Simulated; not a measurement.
# NY, PBE: a self-consistent calculation at fixed positions

Program: an electronic-structure code (development build), plane waves with its own PAW datasets. The cell matches entry 1538753 of the Crystallography Open Database, at 1.042 times its volume per atom.

## Input

Lengths are in Å, energies in eV and positions fractional. Keys for the starting density, mixing and convergence are left out.

```yaml
crystal:
  lattice:
    - [0.0, 2.480885, 2.480885]
    - [2.480885, 0.0, 2.480885]
    - [2.480885, 2.480885, 0.0]
  atoms:
    - { symbol: "N", position: [0.0, 0.0, 0.0] }
    - { symbol: "Y", position: [0.5, 0.5, 0.5] }
kpoints:
  mp_grid: { grid: [6, 6, 6], shift: [0.0, 0.0, 0.0] }
magnetization:
  spin_polarized: false
scf:
  occupations: { method: cold, width: 0.0506 }
  lower_state_search: "off"
hamiltonian:
  pseudopotentials: { kind: paw }
  xc: pbe
basis:
  ecutwfc: 420
```

## Result

- Free energy: -4236.0565 eV per cell, -2118.0282 eV per atom (its zero depends on the PAW datasets)
- Energy extrapolated to zero smearing: -4236.0565 eV per cell
- Valence electrons: 16
- k-points at the start of the run: 16
- Spin: not polarised

Electrons near each atom are the smooth valence density's integral over a sphere (radii in Å: N 1.02, Y 1.40). The spheres may overlap, only waves up to 11 Å⁻¹ are summed, and the values aren't ionic charges.

| Atom | Electrons |
|---|---|
| N 1 | 4.80 |
| Y 2 | 8.98 |

Long-wave Fourier components of the smooth valence density, as its integral over the cell times exp(-iG·r), in electrons:

| h k l | d, Å | Re | Im |
|---|---|---|---|
| 0 0 1 | 2.865 | -1.62 | 0.00 |
| 0 1 0 | 2.865 | -1.62 | 0.00 |
| 1 0 0 | 2.865 | -1.62 | 0.00 |
| 1 1 1 | 2.865 | -1.62 | 0.00 |
| 0 1 1 | 2.481 | 7.05 | 0.00 |
| 1 0 1 | 2.481 | 7.05 | 0.00 |
| 1 1 0 | 2.481 | 7.05 | 0.00 |
| 0 1 -1 | 1.754 | 3.58 | 0.00 |
| 1 0 -1 | 1.754 | 3.58 | 0.00 |
| 1 1 2 | 1.754 | 3.58 | 0.00 |
| 1 2 1 | 1.754 | 3.58 | 0.00 |
| 1 -1 0 | 1.754 | 3.58 | 0.00 |
| 2 1 1 | 1.754 | 3.58 | 0.00 |
| 0 1 2 | 1.496 | -0.30 | 0.00 |

This state isn't known to be the ground state.
